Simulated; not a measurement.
# Si2CaCu2, PBE: a self-consistent calculation at fixed positions

Program: an electronic-structure code (development build), plane waves with its own PAW datasets. The cell matches entry 7222657 of the Crystallography Open Database, at 1.036 times its volume per atom.

## Input

Lengths are in Å, energies in eV and positions fractional. Keys for the starting density, mixing and convergence are left out.

```yaml
crystal:
  lattice:
    - [0.0, 4.087935, 0.0]
    - [4.087935, 0.0, 0.0]
    - [2.043967, 2.043967, -5.059325]
  atoms:
    - { symbol: Si, position: [0.384, 0.384, 0.232] }
    - { symbol: Si, position: [0.616, 0.616, 0.768] }
    - { symbol: Ca, position: [0.0, 0.0, 0.0] }
    - { symbol: Cu, position: [0.75, 0.25, 0.5] }
    - { symbol: Cu, position: [0.25, 0.75, 0.5] }
kpoints:
  mp_grid: { grid: [5, 5, 4], shift: [0.5, 0.5, 0.0] }
magnetization:
  spin_polarized: false
scf:
  occupations: { method: fermi_dirac }
  lower_state_search: "off"
hamiltonian:
  pseudopotentials: { kind: paw }
  xc: pbe
basis:
  ecutwfc: 420
```

## Result

- Free energy: -16340.8838 eV per cell, -3268.1768 eV per atom (its zero depends on the PAW datasets)
- Energy extrapolated to zero smearing: -16340.8567 eV per cell
- Valence electrons: 56
- k-points at the start of the run: 33
- Spin: not polarised

Electrons near each atom are the smooth valence density's integral over a sphere (radii in Å: Si 1.40, Ca 1.40, Cu 1.40). The spheres may overlap, only waves up to 11 Å⁻¹ are summed, and the values aren't ionic charges.

| Atom | Electrons |
|---|---|
| Si 1 | 3.51 |
| Si 2 | 3.51 |
| Ca 3 | 8.58 |
| Cu 4 | 18.65 |
| Cu 5 | 18.65 |

Long-wave Fourier components of the smooth valence density, as its integral over the cell times exp(-iG·r), in electrons:

| h k l | d, Å | Re | Im |
|---|---|---|---|
| 0 0 1 | 5.059 | -25.9 | 0.00 |
| 1 0 1 | 3.790 | 3.96 | 0.00 |
| 0 1 0 | 3.790 | 3.96 | 0.00 |
| 0 1 1 | 3.790 | 3.96 | 0.00 |
| 1 0 0 | 3.790 | 3.96 | 0.00 |
| 1 1 1 | 2.891 | -21.3 | 0.00 |
| 1 -1 0 | 2.891 | -21.3 | 0.00 |
| 0 1 2 | 2.602 | 5.62 | 0.00 |
| 1 0 2 | 2.602 | 5.62 | 0.00 |
| 0 1 -1 | 2.602 | 5.63 | 0.00 |
| 1 0 -1 | 2.602 | 5.63 | 0.00 |
| 0 0 2 | 2.530 | 30.3 | 0.00 |
| 1 1 2 | 2.510 | 31.4 | 0.00 |
| 1 -1 1 | 2.510 | 31.4 | 0.00 |

This state isn't known to be the ground state.
